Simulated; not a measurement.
# Cu4RuSi2S7, PBE +U: a self-consistent calculation at fixed positions

Program: an electronic-structure code (development build), plane waves with its own PAW datasets. The cell is a known structure type with other elements put in, then strained and with its atoms displaced. It was generated, and needn't be a real material.

## Input

Lengths are in Å, energies in eV and positions fractional. Keys for the starting density, mixing and convergence are left out.

```yaml
crystal:
  lattice:
    - [0.002173, 5.376682, -0.001833]
    - [5.844292, -2.685979, -0.001903]
    - [1.256777, 0.003291, -8.145999]
  atoms:
    - { symbol: Cu, position: [0.696028, 0.416517, 0.858724], spin: 1.0 }
    - { symbol: Cu, position: [0.290701, 0.573277, 0.135932], spin: 1.0 }
    - { symbol: Ru, position: [0.995791, 0.005136, 0.995521], spin: -2.0 }
    - { symbol: Cu, position: [0.163644, 0.298497, 0.560064], spin: -1.0 }
    - { symbol: Cu, position: [0.881617, 0.722352, 0.432861], spin: 1.0 }
    - { symbol: Si, position: [0.419613, 0.851931, 0.717916] }
    - { symbol: Si, position: [0.55341, 0.167442, 0.279776] }
    - { symbol: S, position: [0.069401, 0.569201, 0.648757] }
    - { symbol: S, position: [0.482303, 0.427827, 0.358492] }
    - { symbol: S, position: [0.327747, 0.132776, 0.794367] }
    - { symbol: S, position: [0.19724, 0.892518, 0.220722] }
    - { symbol: S, position: [0.629706, 0.745007, 0.910669] }
    - { symbol: S, position: [0.905914, 0.282959, 0.084872] }
    - { symbol: S, position: [0.703844, 0.99113, 0.503508] }
kpoints:
  mp_grid: { grid: [4, 3, 3], shift: [0.5, 0.5, 0.5] }
magnetization:
  spin_polarized: true
scf:
  occupations: { method: fermi_dirac }
hamiltonian:
  pseudopotentials: { kind: paw }
  xc: pbe
  hubbard:
    sites: [{ species: Cu, l: d, u_eff: 3.63 }]
    projectors: all-electron-ortho-atomic
basis:
  ecutwfc: 420
```

## Result

- Free energy: -39967.9631 eV per cell, -2854.8545 eV per atom (its zero depends on the PAW datasets)
- Energy extrapolated to zero smearing: -39967.8958 eV per cell
- Valence electrons: 142
- k-points at the start of the run: 18
- Spin: collinear
- Total spin moment of the cell: about -1.7 μB

Electrons near each atom are the smooth valence density's integral over a sphere (radii in Å: Cu 1.40, Ru 1.40, Si 1.40, S 1.32). The spheres may overlap, only waves up to 11 Å⁻¹ are summed, and the values aren't ionic charges. The spin moments are the program's own, from other spheres that don't overlap.

| Atom | Electrons | Spin moment, μB |
|---|---|---|
| Cu 1 | 18.69 | -0.03 |
| Cu 2 | 18.64 | -0.02 |
| Ru 3 | 15.53 | -0.73 |
| Cu 4 | 18.77 | -0.01 |
| Cu 5 | 18.69 | -0.01 |
| Si 6 | 3.93 | -0.02 |
| Si 7 | 3.87 | -0.02 |
| S 8 | 5.53 | -0.01 |
| S 9 | 5.63 | -0.01 |
| S 10 | 5.63 | -0.04 |
| S 11 | 5.60 | -0.03 |
| S 12 | 5.68 | -0.04 |
| S 13 | 5.57 | -0.04 |
| S 14 | 5.48 | -0.02 |

Long-wave Fourier components of the smooth valence density, as its integral over the cell times exp(-iG·r), in electrons:

| h k l | d, Å | Re | Im |
|---|---|---|---|
| 0 0 1 | 8.145 | 3.11 | 0.35 |
| 0 1 0 | 5.777 | -20.5 | -1.34 |
| 0 1 1 | 5.094 | 21.4 | -1.78 |
| 1 0 0 | 4.876 | 18.4 | -4.05 |
| 1 -1 0 | 4.873 | 21.8 | -0.96 |
| 0 1 -1 | 4.405 | -18.2 | -1.27 |
| 1 0 1 | 4.309 | -23.1 | 0.23 |
| 1 -1 -1 | 4.305 | -19.6 | 2.22 |
| 0 0 2 | 4.073 | 24.2 | 2.12 |
| 1 -1 1 | 4.069 | 2.64 | 2.31 |
| 1 0 -1 | 4.068 | 1.89 | 5.47 |
| 0 1 2 | 3.598 | 1.95 | 2.81 |
| 1 0 2 | 3.231 | -19.7 | -1.30 |
| 1 -1 -2 | 3.228 | -23.1 | 0.98 |

This state isn't known to be the ground state.
